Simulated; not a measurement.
# InI3Mn, LDA: a self-consistent calculation at fixed positions

Program: an electronic-structure code (development build), plane waves with its own PAW datasets. The cell is a known structure type with other elements put in, at an estimated volume. It was generated, and needn't be a real material.

## Input

Lengths are in Å, energies in eV and positions fractional. Keys for the starting density, mixing and convergence are left out.

```yaml
crystal:
  lattice:
    - [6.36926, 0.0, 0.0]
    - [0.0, 6.36926, 0.0]
    - [0.0, 0.0, 6.36926]
  atoms:
    - { symbol: In, position: [0.5, 0.5, 0.5] }
    - { symbol: I, position: [0.0, 0.5, 0.5] }
    - { symbol: I, position: [0.5, 0.0, 0.5] }
    - { symbol: I, position: [0.5, 0.5, 0.0] }
    - { symbol: Mn, position: [0.0, 0.0, 0.0] }
kpoints:
  mp_grid: { grid: [3, 3, 3], shift: [0.5, 0.5, 0.5] }
magnetization:
  spin_polarized: false
scf:
  occupations: { method: fermi_dirac }
  lower_state_search: "off"
hamiltonian:
  pseudopotentials: { kind: paw }
  xc: lda
basis:
  ecutwfc: 420
```

## Result

- Free energy: -31358.8042 eV per cell, -6271.7608 eV per atom (its zero depends on the PAW datasets)
- Energy extrapolated to zero smearing: -31358.4229 eV per cell
- Valence electrons: 79
- k-points at the start of the run: 4
- Spin: not polarised

Electrons near each atom are the smooth valence density's integral over a sphere (radii in Å: In 1.40, I 1.40, Mn 1.40). The spheres may overlap, only waves up to 11 Å⁻¹ are summed, and the values aren't ionic charges.

| Atom | Electrons |
|---|---|
| In 1 | 11.21 |
| I 2 | 15.02 |
| I 3 | 15.02 |
| I 4 | 15.02 |
| Mn 5 | 13.57 |

Long-wave Fourier components of the smooth valence density, as its integral over the cell times exp(-iG·r), in electrons:

| h k l | d, Å | Re | Im |
|---|---|---|---|
| 0 0 1 | 6.369 | -12.7 | 0.00 |
| 0 1 0 | 6.369 | -12.7 | 0.00 |
| 1 0 0 | 6.369 | -12.7 | 0.00 |
| 0 1 1 | 4.504 | 8.74 | 0.00 |
| 0 1 -1 | 4.504 | 8.74 | 0.00 |
| 1 0 1 | 4.504 | 8.74 | 0.00 |
| 1 0 -1 | 4.504 | 8.74 | 0.00 |
| 1 1 0 | 4.504 | 8.74 | 0.00 |
| 1 -1 0 | 4.504 | 8.74 | 0.00 |
| 1 1 1 | 3.677 | 38.0 | 0.00 |
| 1 1 -1 | 3.677 | 38.0 | 0.00 |
| 1 -1 1 | 3.677 | 38.0 | 0.00 |
| 1 -1 -1 | 3.677 | 38.0 | 0.00 |
| 0 0 2 | 3.185 | 50.4 | 0.00 |

This state isn't known to be the ground state.
